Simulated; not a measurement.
# CsHgF3, a composed functional with spin-orbit coupling: a self-consistent calculation at fixed positions

Program: an electronic-structure code (development build), plane waves with its own PAW datasets. The cell is strained, with displaced atoms. It was generated, and needn't be a real material.

## Input

Lengths are in Å, energies in eV and positions fractional. Keys for the starting density, mixing and convergence are left out.

```yaml
crystal:
  lattice:
    - [4.600236, 0.011026, -0.011353]
    - [0.011026, 4.569944, -0.000685]
    - [-0.011353, -0.000685, 4.570392]
  atoms:
    - { symbol: Cs, position: [0.988123, 0.020373, 0.982313] }
    - { symbol: Hg, position: [0.547136, 0.496195, 0.47571] }
    - { symbol: F, position: [0.990528, 0.513061, 0.532308] }
    - { symbol: F, position: [0.47116, 0.983635, 0.511511] }
    - { symbol: F, position: [0.506734, 0.45507, 0.008628] }
kpoints:
  mp_grid: { grid: [2, 2, 2], shift: [0, 0, 0] }
magnetization:
  noncollinear: true
  spin_orbit: true
scf:
  occupations: { method: gaussian, width: 0.2029 }
hamiltonian:
  pseudopotentials: { kind: paw_fr }
  xc: { exchange: pbesol, correlation: pbesol, exx: { coeff: 0.305 } }
basis:
  ecutwfc: 420
```

## Result

The hybrid ran on the mesh above. Its free energy and density were then corrected to a 4×4×4 mesh, by adding the change that a PBEsol run showed between the two meshes.

- Free energy: -21754.3615 eV per cell, -4350.8723 eV per atom (its zero depends on the PAW datasets)
- Valence electrons: 50
- k-points at the start of the run: 8
- Spin: spinor wavefunctions, with every site's spin moment under 0.01 μB

Electrons near each atom are the smooth valence density's integral over a sphere (radii in Å: Cs 1.40, Hg 1.40, F 0.96). The spheres may overlap, only waves up to 11 Å⁻¹ are summed, and the values aren't ionic charges.

| Atom | Electrons |
|---|---|
| Cs 1 | 6.69 |
| Hg 2 | 18.46 |
| F 3 | 6.73 |
| F 4 | 6.70 |
| F 5 | 6.71 |

Long-wave Fourier components of the smooth valence density, as the integral over the cell of the density times exp(-iG·r), in electrons:

| h k l | d, Å | Re | Im |
|---|---|---|---|
| 1 0 0 | 4.600 | -16.2 | 4.53 |
| 0 0 1 | 4.570 | -16.6 | -0.39 |
| 0 1 0 | 4.570 | -16.7 | -1.68 |
| 1 0 -1 | 3.250 | 9.66 | -5.98 |
| 1 1 0 | 3.250 | 10.5 | -3.86 |
| 1 -1 0 | 3.234 | 9.91 | -6.57 |
| 1 0 1 | 3.234 | 10.8 | 0.76 |
| 0 1 -1 | 3.232 | 11.0 | -4.71 |
| 0 1 1 | 3.231 | 10.6 | -0.84 |
| 1 1 -1 | 2.653 | 6.77 | 8.47 |
| 1 -1 -1 | 2.644 | 7.09 | 6.44 |
| 1 1 1 | 2.644 | 6.15 | 2.34 |
| 1 -1 1 | 2.636 | 6.07 | 0.36 |
| 2 0 0 | 2.300 | 22.7 | -3.42 |

This state isn't known to be the ground state.
